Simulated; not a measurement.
# CoO, a composed functional: a self-consistent calculation at fixed positions

Program: an electronic-structure code (development build), plane waves with its own PAW datasets. The cell is a known structure type with other elements put in, at an estimated volume. It was generated, and needn't be a real material.

## Input

Lengths are in Å, energies in eV and positions fractional. Keys for the starting density, mixing and convergence are left out.

```yaml
crystal:
  lattice:
    - [0.0, 1.992702, 1.992702]
    - [1.992702, 0.0, 1.992702]
    - [1.992702, 1.992702, 0.0]
  atoms:
    - { symbol: Co, position: [0.0, 0.0, 0.0], spin: 3.0 }
    - { symbol: O, position: [0.5, 0.5, 0.5], spin: 0.0 }
kpoints:
  mp_grid: { grid: [8, 8, 8], shift: [0, 0, 0] }
magnetization:
  spin_polarized: true
scf:
  occupations: { method: fermi_dirac }
hamiltonian:
  pseudopotentials: { kind: paw }
  xc:
    exchange: pbe
    correlation: pbe
    exx: { coeff: 0.144, omega: 0.319 }
basis:
  ecutwfc: 420
```

## Result

- Free energy: -5691.1593 eV per cell, -2845.5797 eV per atom (its zero depends on the PAW datasets)
- Energy extrapolated to zero smearing: -5691.1578 eV per cell
- Valence electrons: 23
- k-points at the start of the run: 29
- Spin: collinear
- Total spin moment of the cell: about 3.0 μB

Electrons near each atom are the smooth valence density's integral over a sphere (radii in Å: Co 1.39, O 0.95). The spheres may overlap, only waves up to 11 Å⁻¹ are summed, and the values aren't ionic charges. The spin moments are the program's own, from other spheres that don't overlap.

| Atom | Electrons | Spin moment, μB |
|---|---|---|
| Co 1 | 17.30 | 2.53 |
| O 2 | 5.93 | 0.30 |

Long-wave Fourier components of the smooth valence density, as its integral over the cell times exp(-iG·r), in electrons:

| h k l | d, Å | Re | Im |
|---|---|---|---|
| 0 0 1 | 2.301 | 7.08 | 0.00 |
| 0 1 0 | 2.301 | 7.08 | 0.00 |
| 1 0 0 | 2.301 | 7.13 | 0.00 |
| 1 1 1 | 2.301 | 7.08 | 0.00 |
| 0 1 1 | 1.993 | 12.6 | 0.00 |
| 1 0 1 | 1.993 | 12.6 | 0.00 |
| 1 1 0 | 1.993 | 12.6 | 0.00 |
| 0 1 -1 | 1.409 | 8.07 | 0.00 |
| 1 0 -1 | 1.409 | 8.25 | 0.00 |
| 1 1 2 | 1.409 | 8.07 | 0.00 |
| 1 -1 0 | 1.409 | 8.25 | 0.00 |
| 1 2 1 | 1.409 | 8.07 | 0.00 |
| 2 1 1 | 1.409 | 8.25 | 0.00 |
| 0 1 2 | 1.202 | 4.17 | 0.00 |

This state isn't known to be the ground state.
